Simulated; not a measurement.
# Sr2MoMgC6, r2SCAN: a self-consistent calculation at fixed positions

Program: an electronic-structure code (development build), plane waves with its own PAW datasets. The cell is a slab in vacuum. It was generated, and needn't be a real material.

## Input

Lengths are in Å, energies in eV and positions fractional. Keys for the starting density, mixing and convergence are left out.

```yaml
crystal:
  lattice:
    - [5.77825, 0.0, 0.0]
    - [3.020052, -4.737666, 0.0]
    - [0.0, 0.0, 20.50550739]
  atoms:
    - { symbol: Sr, position: [0.933714, 0.992007, 0.58328837] }
    - { symbol: Sr, position: [0.629325, 0.672738, 0.47595745] }
    - { symbol: Mo, position: [0.949376, 0.97806, 0.41452278] }
    - { symbol: Mg, position: [0.309058, 0.323673, 0.52590505] }
    - { symbol: C, position: [0.097503, 0.665159, 0.46671964] }
    - { symbol: C, position: [0.454771, 0.997187, 0.58547722] }
    - { symbol: C, position: [0.078846, 0.174377, 0.47096646] }
    - { symbol: C, position: [0.471852, 0.496896, 0.57995433] }
    - { symbol: C, position: [0.967485, 0.530418, 0.58118173] }
    - { symbol: C, position: [0.621817, 0.118006, 0.4690335] }
kpoints:
  mp_grid: { grid: [4, 4, 1], shift: [0.0, 0.5, 0.0] }
magnetization:
  spin_polarized: false
scf:
  occupations: { method: fermi_dirac }
  lower_state_search: "off"
hamiltonian:
  pseudopotentials: { kind: paw }
  xc: r2scan
efield:
  axis: 3
  dipole_correction: true
  amplitude: 0.276
basis:
  ecutwfc: 500
```

## Result

- Free energy: -15491.8485 eV per cell, -1549.1848 eV per atom (its zero depends on the PAW datasets)
- Energy extrapolated to zero smearing: -15491.7350 eV per cell
- Valence electrons: 68
- k-points at the start of the run: 8
- Spin: not polarised

Electrons near each atom are the smooth valence density's integral over a sphere (radii in Å: Sr 1.40, Mo 1.40, Mg 1.40, C 1.06). The spheres may overlap, only waves up to 11 Å⁻¹ are summed, and the values aren't ionic charges.

| Atom | Electrons |
|---|---|
| Sr 1 | 8.13 |
| Sr 2 | 8.19 |
| Mo 3 | 13.31 |
| Mg 4 | 10.47 |
| C 5 | 3.75 |
| C 6 | 3.20 |
| C 7 | 3.52 |
| C 8 | 3.24 |
| C 9 | 3.22 |
| C 10 | 3.65 |

Long-wave Fourier components of the smooth valence density, as its integral over the cell times exp(-iG·r), in electrons:

| h k l | d, Å | Re | Im |
|---|---|---|---|
| 0 0 1 | 20.506 | -61.8 | 1.52 |
| 0 0 2 | 10.253 | 45.4 | -2.17 |
| 0 0 3 | 6.835 | -24.6 | 1.46 |
| 0 0 4 | 5.126 | 5.75 | 0.43 |
| 1 1 0 | 4.994 | 4.71 | 10.6 |
| 1 0 0 | 4.872 | 8.68 | 1.31 |
| 1 1 1 | 4.852 | -3.25 | -13.4 |
| 1 1 -1 | 4.852 | -2.90 | -5.36 |
| 1 0 1 | 4.740 | -4.36 | -4.68 |
| 1 0 -1 | 4.740 | -9.33 | 3.47 |
| 0 1 0 | 4.738 | 9.39 | -1.41 |
| 0 1 1 | 4.616 | -5.43 | -2.24 |
| 0 1 -1 | 4.616 | -9.30 | 5.62 |
| 1 1 2 | 4.489 | -0.54 | 13.1 |

This state isn't known to be the ground state.
